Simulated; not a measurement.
# Rb2Au2Se2, r2SCAN50: a self-consistent calculation at fixed positions

Program: an electronic-structure code (development build), plane waves with its own PAW datasets. The cell is a known structure type with other elements put in, at an estimated volume. It was generated, and needn't be a real material.

## Input

Lengths are in Å, energies in eV and positions fractional. Keys for the starting density, mixing and convergence are left out.

```yaml
crystal:
  lattice:
    - [3.337158, 4.081094, 0.0]
    - [3.337158, -4.081094, 0.0]
    - [0.0, 0.0, -6.631087]
  atoms:
    - { symbol: Rb, position: [0.3753, 0.6247, 0.75] }
    - { symbol: Rb, position: [0.6247, 0.3753, 0.25] }
    - { symbol: Au, position: [0.0, 0.0, 0.0] }
    - { symbol: Au, position: [0.0, 0.0, 0.5] }
    - { symbol: Se, position: [0.8, 0.2, 0.75] }
    - { symbol: Se, position: [0.2, 0.8, 0.25] }
kpoints:
  mp_grid: { grid: [2, 2, 2], shift: [0, 0, 0] }
magnetization:
  spin_polarized: false
scf:
  occupations: { method: fermi_dirac }
hamiltonian:
  pseudopotentials: { kind: paw }
  xc: r2scan50
basis:
  ecutwfc: 500
```

## Result

The hybrid ran on the mesh above. Its free energy and density were then corrected to a 4×4×3 mesh, by adding the change that an r2SCAN run showed between the two meshes.

- Free energy: -43829.0969 eV per cell, -7304.8495 eV per atom (its zero depends on the PAW datasets)
- Valence electrons: 88
- k-points at the start of the run: 6
- Spin: not polarised

Electrons near each atom are the smooth valence density's integral over a sphere (radii in Å: Rb 1.40, Au 1.40, Se 1.40). The spheres may overlap, only waves up to 11 Å⁻¹ are summed, and the values aren't ionic charges.

| Atom | Electrons |
|---|---|
| Rb 1 | 7.47 |
| Rb 2 | 7.47 |
| Au 3 | 18.09 |
| Au 4 | 18.09 |
| Se 5 | 15.39 |
| Se 6 | 15.39 |

Long-wave Fourier components of the smooth valence density, as its integral over the cell times exp(-iG·r), in electrons:

| h k l | d, Å | Re | Im |
|---|---|---|---|
| 0 1 0 | 5.167 | 31.3 | 0.00 |
| 1 0 0 | 5.167 | 31.3 | 0.00 |
| 1 -1 0 | 4.081 | 8.04 | 0.00 |
| 0 1 1 | 4.076 | 16.5 | 0.00 |
| 0 1 -1 | 4.076 | -16.5 | 0.00 |
| 1 0 1 | 4.076 | -16.5 | 0.00 |
| 1 0 -1 | 4.076 | 16.5 | 0.00 |
| 1 -1 1 | 3.476 | -23.8 | 0.00 |
| 1 -1 -1 | 3.476 | 23.8 | 0.00 |
| 1 1 0 | 3.337 | 58.0 | 0.00 |
| 0 0 2 | 3.316 | -7.26 | 0.00 |
| 0 1 2 | 2.790 | 21.1 | 0.00 |
| 0 1 -2 | 2.790 | 21.1 | 0.00 |
| 1 0 2 | 2.790 | 21.1 | 0.00 |

This state isn't known to be the ground state.
